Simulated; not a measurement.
# Al9N8C, r2SCAN: a self-consistent calculation at fixed positions

Program: an electronic-structure code (development build), plane waves with its own PAW datasets. The cell is a slab in vacuum. It was generated, and needn't be a real material.

## Input

Lengths are in Å, energies in eV and positions fractional. Keys for the starting density, mixing and convergence are left out.

```yaml
crystal:
  lattice:
    - [9.39842085, 0.0, 0.0]
    - [-4.69921042, 8.13927121, 0.0]
    - [0.0, 0.0, 12.0]
  atoms:
    - { symbol: Al, position: [0.99997513, 0.999987565, 0.5] }
    - { symbol: Al, position: [0.0, 0.333333333, 0.5] }
    - { symbol: Al, position: [0.0, 0.666666667, 0.5] }
    - { symbol: Al, position: [0.333333333, 0.0, 0.5] }
    - { symbol: Al, position: [0.333333333, 0.333333333, 0.5] }
    - { symbol: Al, position: [0.333333333, 0.666666667, 0.5] }
    - { symbol: Al, position: [0.666679101, 0.999987565, 0.5] }
    - { symbol: Al, position: [0.666666667, 0.333333333, 0.5] }
    - { symbol: Al, position: [0.666679101, 0.666691536, 0.5] }
    - { symbol: "N", position: [0.111111111, 0.222222222, 0.5] }
    - { symbol: "N", position: [0.111111111, 0.555555556, 0.5] }
    - { symbol: "N", position: [0.111111111, 0.888888889, 0.5] }
    - { symbol: "N", position: [0.444444444, 0.222222222, 0.5] }
    - { symbol: "N", position: [0.444444444, 0.555555556, 0.5] }
    - { symbol: "N", position: [0.444444444, 0.888888889, 0.5] }
    - { symbol: "N", position: [0.777777778, 0.222222222, 0.5] }
    - { symbol: "N", position: [0.777777778, 0.555555556, 0.5] }
    - { symbol: C, position: [0.777777778, 0.888888889, 0.5], spin: 1.0 }
kpoints:
  mp_grid: { grid: [3, 3, 1], shift: [0.0, 0.0, 0.0] }
magnetization:
  spin_polarized: true
scf:
  occupations: { method: fermi_dirac }
hamiltonian:
  pseudopotentials: { kind: paw }
  xc: r2scan
basis:
  ecutwfc: 500
```

## Result

- Free energy: -8207.9009 eV per cell, -455.9945 eV per atom (its zero depends on the PAW datasets)
- Energy extrapolated to zero smearing: -8207.8999 eV per cell
- Valence electrons: 71
- k-points at the start of the run: 3
- Spin: collinear
- Total spin moment of the cell: about 1.0 μB

Electrons near each atom are the smooth valence density's integral over a sphere (radii in Å: Al 1.40, N 1.02, C 1.06). The spheres may overlap, only waves up to 11 Å⁻¹ are summed, and the values aren't ionic charges. The spin moments are the program's own, from other spheres that don't overlap.

| Atom | Electrons | Spin moment, μB |
|---|---|---|
| Al 1 | 3.37 | 0.00 |
| Al 2 | 3.34 | 0.00 |
| Al 3 | 3.34 | 0.00 |
| Al 4 | 3.35 | 0.00 |
| Al 5 | 3.35 | 0.00 |
| Al 6 | 3.34 | 0.00 |
| Al 7 | 3.37 | 0.00 |
| Al 8 | 3.35 | 0.00 |
| Al 9 | 3.37 | 0.00 |
| N 10 | 5.13 | 0.02 |
| N 11 | 5.13 | 0.01 |
| N 12 | 5.13 | 0.02 |
| N 13 | 5.13 | 0.01 |
| N 14 | 5.13 | 0.02 |
| N 15 | 5.13 | 0.02 |
| N 16 | 5.13 | 0.02 |
| N 17 | 5.13 | 0.02 |
| C 18 | 4.07 | 0.34 |

Long-wave Fourier components of the smooth valence density, as its integral over the cell times exp(-iG·r), in electrons:

| h k l | d, Å | Re | Im |
|---|---|---|---|
| 0 0 1 | 12.000 | -67.6 | 0.00 |
| 0 1 0 | 8.139 | -0.80 | -0.68 |
| 1 0 0 | 8.139 | -0.18 | -1.03 |
| 1 -1 0 | 8.139 | -0.80 | -0.68 |
| 0 1 1 | 6.736 | 0.79 | 0.66 |
| 0 1 -1 | 6.736 | 0.79 | 0.66 |
| 1 0 1 | 6.736 | 0.18 | 1.02 |
| 1 0 -1 | 6.736 | 0.18 | 1.02 |
| 1 -1 1 | 6.736 | 0.79 | 0.66 |
| 1 -1 -1 | 6.736 | 0.79 | 0.66 |
| 0 0 2 | 6.000 | 58.8 | 0.00 |
| 0 1 2 | 4.830 | -0.75 | -0.63 |
| 0 1 -2 | 4.830 | -0.75 | -0.63 |
| 1 0 2 | 4.830 | -0.17 | -0.97 |

This state isn't known to be the ground state.
